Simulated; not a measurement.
# BaHo2PtO5, r2SCAN: a self-consistent calculation at fixed positions

Program: an electronic-structure code (development build), plane waves with its own PAW datasets. The cell is a known structure type with other elements put in, at an estimated volume. It was generated, and needn't be a real material.

## Input

Lengths are in Å, energies in eV and positions fractional. Keys for the starting density, mixing and convergence are left out.

```yaml
crystal:
  lattice:
    - [0.0, 5.83456075, 0.0]
    - [3.81315523, 0.0, 0.0]
    - [1.90657711, 2.91728038, -5.73984395]
  atoms:
    - { symbol: Ba, position: [0.5, 0.0, 0.0] }
    - { symbol: Ho, position: [0.2028, 0.2028, 0.5944], spin: 4.0 }
    - { symbol: Ho, position: [0.7972, 0.7972, 0.4056], spin: 4.0 }
    - { symbol: Pt, position: [0.0, 0.5, 0.0] }
    - { symbol: O, position: [0.3905, 0.6487, 0.7026] }
    - { symbol: O, position: [0.9069, 0.6487, 0.7026] }
    - { symbol: O, position: [0.6095, 0.3513, 0.2974] }
    - { symbol: O, position: [0.0931, 0.3513, 0.2974] }
    - { symbol: O, position: [0.0, 0.0, 0.0] }
kpoints:
  mp_grid: { grid: [4, 5, 3], shift: [0.0, 0.0, 0.0] }
magnetization:
  spin_polarized: true
scf:
  occupations: { method: fermi_dirac }
hamiltonian:
  pseudopotentials: { kind: paw }
  xc: r2scan
basis:
  ecutwfc: 500
```

## Result

- Free energy: -44017.8898 eV per cell, -4890.8766 eV per atom (its zero depends on the PAW datasets)
- Energy extrapolated to zero smearing: -44017.8238 eV per cell
- Valence electrons: 100
- k-points at the start of the run: 31 (the crystal's symmetry wasn't imposed)
- Spin: collinear
- Total spin moment of the cell: about 8.5 μB

Electrons near each atom are the smooth valence density's integral over a sphere (radii in Å: Ba 1.40, Ho 1.40, Pt 1.40, O 0.95). The spheres may overlap, only waves up to 11 Å⁻¹ are summed, and the values aren't ionic charges. The spin moments are the program's own, from other spheres that don't overlap.

| Atom | Electrons | Spin moment, μB |
|---|---|---|
| Ba 1 | 7.36 | 0.00 |
| Ho 2 | 18.95 | 3.75 |
| Ho 3 | 18.95 | 3.75 |
| Pt 4 | 17.54 | 0.41 |
| O 5 | 5.69 | 0.07 |
| O 6 | 5.69 | 0.07 |
| O 7 | 5.69 | 0.07 |
| O 8 | 5.69 | 0.07 |
| O 9 | 5.95 | 0.00 |

Long-wave Fourier components of the smooth valence density, as its integral over the cell times exp(-iG·r), in electrons:

| h k l | d, Å | Re | Im |
|---|---|---|---|
| 0 0 1 | 5.740 | -8.43 | 0.00 |
| 1 0 1 | 5.201 | 24.8 | 0.00 |
| 1 0 0 | 5.201 | 24.8 | 0.00 |
| 0 1 0 | 3.619 | -6.13 | 0.00 |
| 0 1 1 | 3.619 | -6.13 | 0.00 |
| 1 0 2 | 3.200 | -10.5 | 0.00 |
| 1 0 -1 | 3.200 | -10.5 | 0.00 |
| 1 1 1 | 3.192 | 16.8 | 0.00 |
| 1 -1 0 | 3.192 | 16.8 | 0.00 |
| 2 0 1 | 2.917 | 26.8 | 0.00 |
| 0 0 2 | 2.870 | 13.1 | 0.00 |
| 1 -1 1 | 2.790 | -29.8 | 0.00 |
| 1 1 0 | 2.790 | -29.8 | 0.00 |
| 1 1 2 | 2.790 | -29.8 | 0.00 |

This state isn't known to be the ground state. An open f shell has many self-consistent states, and a run often ends in a higher one.
